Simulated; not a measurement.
# Te4Sn4, a composed functional: a self-consistent calculation at fixed positions

Program: an electronic-structure code (development build), plane waves with its own PAW datasets. The cell is strained, with displaced atoms. It was generated, and needn't be a real material.

## Input

Lengths are in Å, energies in eV and positions fractional. Keys for the starting density, mixing and convergence are left out.

```yaml
crystal:
  lattice:
    - [-3.178266, 0.000433, 3.160268]
    - [3.178884, -6.319395, 3.16002]
    - [3.185141, 6.326518, 3.168009]
  atoms:
    - { symbol: Te, position: [0.065568, 0.246018, 0.744208] }
    - { symbol: Te, position: [0.970437, 0.739269, 0.231569] }
    - { symbol: Te, position: [0.483074, 0.224405, 0.243405] }
    - { symbol: Te, position: [0.512406, 0.750051, 0.757871] }
    - { symbol: Sn, position: [0.007572, 0.999237, 0.002927] }
    - { symbol: Sn, position: [0.985655, 0.484311, 0.481507] }
    - { symbol: Sn, position: [0.470322, 0.037057, 0.499215] }
    - { symbol: Sn, position: [0.504526, 0.480522, 0.005542] }
kpoints:
  mp_grid: { grid: [4, 3, 3], shift: [0.0, 0.0, 0.0] }
magnetization:
  spin_polarized: false
scf:
  occupations: { method: fermi_dirac }
  lower_state_search: "off"
hamiltonian:
  pseudopotentials: { kind: paw }
  xc: { exchange: rpw86, correlation: pbe }
basis:
  ecutwfc: 420
```

## Result

- Free energy: -52421.4679 eV per cell, -6552.6835 eV per atom (its zero depends on the PAW datasets)
- Energy extrapolated to zero smearing: -52421.4582 eV per cell
- Valence electrons: 120
- k-points at the start of the run: 19
- Spin: not polarised

Electrons near each atom are the smooth valence density's integral over a sphere (radii in Å: Te 1.40, Sn 1.40). The spheres may overlap, only waves up to 11 Å⁻¹ are summed, and the values aren't ionic charges.

| Atom | Electrons |
|---|---|
| Te 1 | 14.17 |
| Te 2 | 14.09 |
| Te 3 | 14.19 |
| Te 4 | 14.07 |
| Sn 5 | 12.11 |
| Sn 6 | 12.05 |
| Sn 7 | 12.17 |
| Sn 8 | 12.10 |

Long-wave Fourier components of the smooth valence density, as its integral over the cell times exp(-iG·r), in electrons:

| h k l | d, Å | Re | Im |
|---|---|---|---|
| 0 0 1 | 7.324 | 2.51 | -2.04 |
| 0 1 0 | 7.313 | 1.53 | -5.29 |
| 0 1 -1 | 6.323 | 0.36 | 4.18 |
| 0 1 1 | 4.487 | 0.07 | 4.69 |
| 1 0 0 | 4.482 | -1.03 | -4.19 |
| 1 0 -1 | 3.831 | -4.76 | 2.74 |
| 1 -1 0 | 3.829 | 7.08 | -6.75 |
| 0 1 -2 | 3.818 | -1.06 | -2.29 |
| 1 0 1 | 3.815 | 4.43 | -0.48 |
| 1 1 0 | 3.813 | -10.8 | -0.75 |
| 0 2 -1 | 3.813 | 3.33 | 6.88 |
| 0 0 2 | 3.662 | -6.05 | -1.88 |
| 1 -1 1 | 3.657 | -5.97 | 5.73 |
| 0 2 0 | 3.657 | -6.97 | -5.48 |

This state isn't known to be the ground state.
